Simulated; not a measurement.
# Al4P6, B3LYP: a self-consistent calculation at fixed positions

Program: an electronic-structure code (development build), plane waves with its own PAW datasets. The cell is a known structure type with other elements put in, then strained and with its atoms displaced. It was generated, and needn't be a real material.

## Input

Lengths are in Å, energies in eV and positions fractional. Keys for the starting density, mixing and convergence are left out.

```yaml
crystal:
  lattice:
    - [5.695005, 0.100105, 0.066127]
    - [-2.760809, 4.733268, -0.085428]
    - [0.00242, -3.243937, 5.19605]
  atoms:
    - { symbol: Al, position: [0.354172, 0.707559, 0.045447] }
    - { symbol: Al, position: [0.143646, 0.295282, 0.439596] }
    - { symbol: Al, position: [0.651797, 0.296023, 0.943484] }
    - { symbol: Al, position: [0.847312, 0.699494, 0.558184] }
    - { symbol: P, position: [0.551808, 0.501969, 0.745484] }
    - { symbol: P, position: [0.256306, 0.811505, 0.749088] }
    - { symbol: P, position: [0.924508, 0.174248, 0.741314] }
    - { symbol: P, position: [0.447637, 0.506658, 0.239908] }
    - { symbol: P, position: [0.751987, 0.204887, 0.257211] }
    - { symbol: P, position: [0.070529, 0.810362, 0.257785] }
kpoints:
  mp_grid: { grid: [2, 3, 2], shift: [0, 0, 0] }
magnetization:
  spin_polarized: false
scf:
  occupations: { method: fermi_dirac }
hamiltonian:
  pseudopotentials: { kind: paw }
  xc: b3lyp
basis:
  ecutwfc: 420
```

## Result

The hybrid ran on the mesh above. Its free energy and density were then corrected to a 4×5×4 mesh, by adding the change that a BLYP run showed between the two meshes.

- Free energy: -6717.7970 eV per cell, -671.7797 eV per atom (its zero depends on the PAW datasets)
- Valence electrons: 42
- k-points at the start of the run: 8
- Spin: not polarised

Electrons near each atom are the smooth valence density's integral over a sphere (radii in Å: Al 1.40, P 1.39). The spheres may overlap, only waves up to 11 Å⁻¹ are summed, and the values aren't ionic charges.

| Atom | Electrons |
|---|---|
| Al 1 | 3.29 |
| Al 2 | 3.19 |
| Al 3 | 3.28 |
| Al 4 | 3.37 |
| P 5 | 4.95 |
| P 6 | 4.99 |
| P 7 | 4.97 |
| P 8 | 4.87 |
| P 9 | 5.01 |
| P 10 | 4.93 |

Long-wave Fourier components of the smooth valence density, as its integral over the cell times exp(-iG·r), in electrons:

| h k l | d, Å | Re | Im |
|---|---|---|---|
| 0 0 1 | 5.159 | -0.36 | 0.12 |
| 1 0 0 | 4.745 | -0.42 | 0.19 |
| 0 1 -1 | 4.596 | 0.05 | -0.35 |
| 1 -1 0 | 4.557 | -0.32 | 0.05 |
| 1 0 -1 | 4.164 | -3.29 | 0.02 |
| 1 -1 1 | 4.147 | -3.32 | 0.33 |
| 0 1 0 | 4.027 | -2.84 | 0.18 |
| 1 0 1 | 3.067 | -1.49 | -0.35 |
| 0 1 -2 | 3.041 | -0.97 | -0.40 |
| 1 -1 -1 | 2.971 | -0.48 | -0.12 |
| 2 -1 0 | 2.845 | -3.24 | -0.04 |
| 1 1 -1 | 2.824 | -2.46 | -0.01 |
| 1 -2 1 | 2.739 | -2.97 | -0.16 |
| 1 -1 2 | 2.642 | 0.34 | -0.40 |

This state isn't known to be the ground state.
